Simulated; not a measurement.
# ScGe, r2SCAN: a self-consistent calculation at fixed positions

Program: an electronic-structure code (development build), plane waves with its own PAW datasets. The cell is a known structure type with other elements put in, then strained and with its atoms displaced. It was generated, and needn't be a real material.

## Input

Lengths are in Å, energies in eV and positions fractional. Keys for the starting density, mixing and convergence are left out.

```yaml
crystal:
  lattice:
    - [0.02618, 2.692494, 2.745654]
    - [2.754429, 0.03081, 2.741024]
    - [2.778612, 2.712047, 0.006627]
  atoms:
    - { symbol: Sc, position: [0.946204, 0.04967, 0.012436] }
    - { symbol: Ge, position: [0.500507, 0.462397, 0.458023] }
kpoints:
  mp_grid: { grid: [6, 6, 6], shift: [0.5, 0.0, 0.0] }
magnetization:
  spin_polarized: false
scf:
  occupations: { method: fermi_dirac }
  lower_state_search: "off"
hamiltonian:
  pseudopotentials: { kind: paw }
  xc: r2scan
basis:
  ecutwfc: 500
```

## Result

- Free energy: -6444.1581 eV per cell, -3222.0790 eV per atom (its zero depends on the PAW datasets)
- Energy extrapolated to zero smearing: -6444.1283 eV per cell
- Valence electrons: 25
- k-points at the start of the run: 108
- Spin: not polarised

Electrons near each atom are the smooth valence density's integral over a sphere (radii in Å: Sc 1.40, Ge 1.40). The spheres may overlap, only waves up to 11 Å⁻¹ are summed, and the values aren't ionic charges.

| Atom | Electrons |
|---|---|
| Sc 1 | 9.66 |
| Ge 2 | 13.22 |

Long-wave Fourier components of the smooth valence density, as its integral over the cell times exp(-iG·r), in electrons:

| h k l | d, Å | Re | Im |
|---|---|---|---|
| 1 1 1 | 3.173 | -2.23 | -5.16 |
| 0 0 1 | 3.162 | -3.11 | -3.14 |
| 1 0 0 | 3.132 | -3.81 | 2.22 |
| 0 1 0 | 3.125 | -3.48 | -4.36 |
| 0 1 1 | 2.753 | 13.4 | 2.25 |
| 1 1 0 | 2.740 | 14.7 | 2.28 |
| 1 0 1 | 2.687 | 14.2 | 3.79 |
| 1 2 1 | 1.943 | 8.93 | 3.36 |
| 1 0 -1 | 1.941 | 10.4 | -0.30 |
| 1 1 2 | 1.941 | 8.99 | 4.37 |
| 2 1 1 | 1.922 | 9.90 | 4.42 |
| 0 1 -1 | 1.914 | 10.8 | -1.09 |
| 1 -1 0 | 1.905 | 9.81 | 0.64 |
| 1 2 2 | 1.665 | -0.57 | -6.49 |

This state isn't known to be the ground state.
